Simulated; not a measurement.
# LuN, r2SCAN: a self-consistent calculation at fixed positions

Program: an electronic-structure code (development build), plane waves with its own PAW datasets. The cell is a known structure type with other elements put in, then strained and with its atoms displaced. It was generated, and needn't be a real material.

## Input

Lengths are in Å, energies in eV and positions fractional. Keys for the starting density, mixing and convergence are left out.

```yaml
crystal:
  lattice:
    - [-0.165706, 2.453544, 2.383169]
    - [2.249903, -0.051774, 2.269237]
    - [2.332949, 2.422658, -0.13482]
  atoms:
    - { symbol: Lu, position: [0.368784, 0.482059, 0.511421] }
    - { symbol: "N", position: [0.022847, 0.061494, 0.066162] }
kpoints:
  mp_grid: { grid: [6, 7, 6], shift: [0.0, 0.5, 0.0] }
magnetization:
  spin_polarized: false
scf:
  occupations: { method: fermi_dirac }
  lower_state_search: "off"
hamiltonian:
  pseudopotentials: { kind: paw }
  xc: r2scan
basis:
  ecutwfc: 500
```

## Result

- Free energy: -15131.3640 eV per cell, -7565.6820 eV per atom (its zero depends on the PAW datasets)
- Energy extrapolated to zero smearing: -15131.3640 eV per cell
- Valence electrons: 30
- k-points at the start of the run: 128
- Spin: not polarised

Electrons near each atom are the smooth valence density's integral over a sphere (radii in Å: Lu 1.40, N 1.02). The spheres may overlap, only waves up to 11 Å⁻¹ are summed, and the values aren't ionic charges.

| Atom | Electrons |
|---|---|
| Lu 1 | 23.48 |
| N 2 | 5.05 |

Long-wave Fourier components of the smooth valence density, as the integral over the cell of the density times exp(-iG·r), in electrons:

| h k l | d, Å | Re | Im |
|---|---|---|---|
| 1 0 0 | 2.903 | -8.05 | -12.9 |
| 0 0 1 | 2.854 | -13.6 | -0.19 |
| 0 1 0 | 2.719 | -13.1 | -3.05 |
| 1 1 1 | 2.643 | -8.54 | -14.8 |
| 1 0 1 | 2.463 | 13.5 | 8.78 |
| 1 1 0 | 2.384 | 11.2 | 10.4 |
| 0 1 1 | 2.364 | 16.6 | -1.40 |
| 1 0 -1 | 1.773 | 8.37 | 8.91 |
| 1 -1 0 | 1.736 | 9.53 | 7.29 |
| 0 1 -1 | 1.723 | 11.8 | 1.94 |
| 2 1 1 | 1.703 | -0.54 | 9.04 |
| 1 1 2 | 1.676 | 7.42 | 5.88 |
| 1 2 1 | 1.597 | 5.58 | 6.65 |
| 2 0 1 | 1.500 | 0.73 | -9.26 |

This state isn't known to be the ground state.
